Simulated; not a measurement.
# Nb2P, PBE: a self-consistent calculation at fixed positions

Program: an electronic-structure code (development build), plane waves with its own PAW datasets. The cell is a crystal's, with a point defect. It was generated, and needn't be a real material.

## Input

Lengths are in Å, energies in eV and positions fractional. Keys for the starting density, mixing and convergence are left out.

```yaml
crystal:
  lattice:
    - [0.005187, 3.260821, -0.004893]
    - [3.263371, 0.005187, -0.002656]
    - [1.638824, 1.641378, -5.60407]
  atoms:
    - { symbol: Nb, position: [0.019059, 0.004086, 0.981446] }
    - { symbol: Nb, position: [0.787759, 0.2456, 0.490192] }
    - { symbol: P, position: [0.516247, 0.475546, 0.010229] }
kpoints:
  mp_grid: { grid: [6, 6, 3], shift: [0.0, 0.0, 0.5] }
magnetization:
  spin_polarized: false
scf:
  occupations: { method: cold, width: 0.0328 }
  lower_state_search: "off"
hamiltonian:
  pseudopotentials: { kind: paw }
  xc: pbe
basis:
  ecutwfc: 420
```

## Result

- Free energy: -9858.5875 eV per cell, -3286.1958 eV per atom (its zero depends on the PAW datasets)
- Energy extrapolated to zero smearing: -9858.5873 eV per cell
- Valence electrons: 31
- k-points at the start of the run: 56
- Spin: not polarised

Electrons near each atom are the smooth valence density's integral over a sphere (radii in Å: Nb 1.40, P 1.39). The spheres may overlap, only waves up to 11 Å⁻¹ are summed, and the values aren't ionic charges.

| Atom | Electrons |
|---|---|
| Nb 1 | 11.87 |
| Nb 2 | 10.96 |
| P 3 | 5.35 |

Long-wave Fourier components of the smooth valence density, as its integral over the cell times exp(-iG·r), in electrons:

| h k l | d, Å | Re | Im |
|---|---|---|---|
| 0 0 1 | 5.600 | 3.75 | 0.34 |
| 0 1 1 | 3.134 | 4.58 | 7.43 |
| 1 0 1 | 3.133 | 4.02 | -6.58 |
| 0 1 0 | 3.132 | 5.43 | -7.49 |
| 1 0 0 | 3.128 | 6.81 | 6.16 |
| 0 0 2 | 2.800 | 13.8 | 2.02 |
| 1 0 2 | 2.460 | 4.71 | 6.00 |
| 0 1 2 | 2.459 | 4.80 | -4.13 |
| 0 1 -1 | 2.455 | 4.28 | 4.23 |
| 1 0 -1 | 2.452 | 2.48 | -6.10 |
| 1 1 1 | 2.310 | 0.79 | 0.56 |
| 1 -1 0 | 2.303 | 0.83 | 0.61 |
| 1 1 2 | 2.138 | 8.84 | -0.04 |
| 1 1 0 | 2.133 | 8.71 | -1.45 |

This state isn't known to be the ground state.
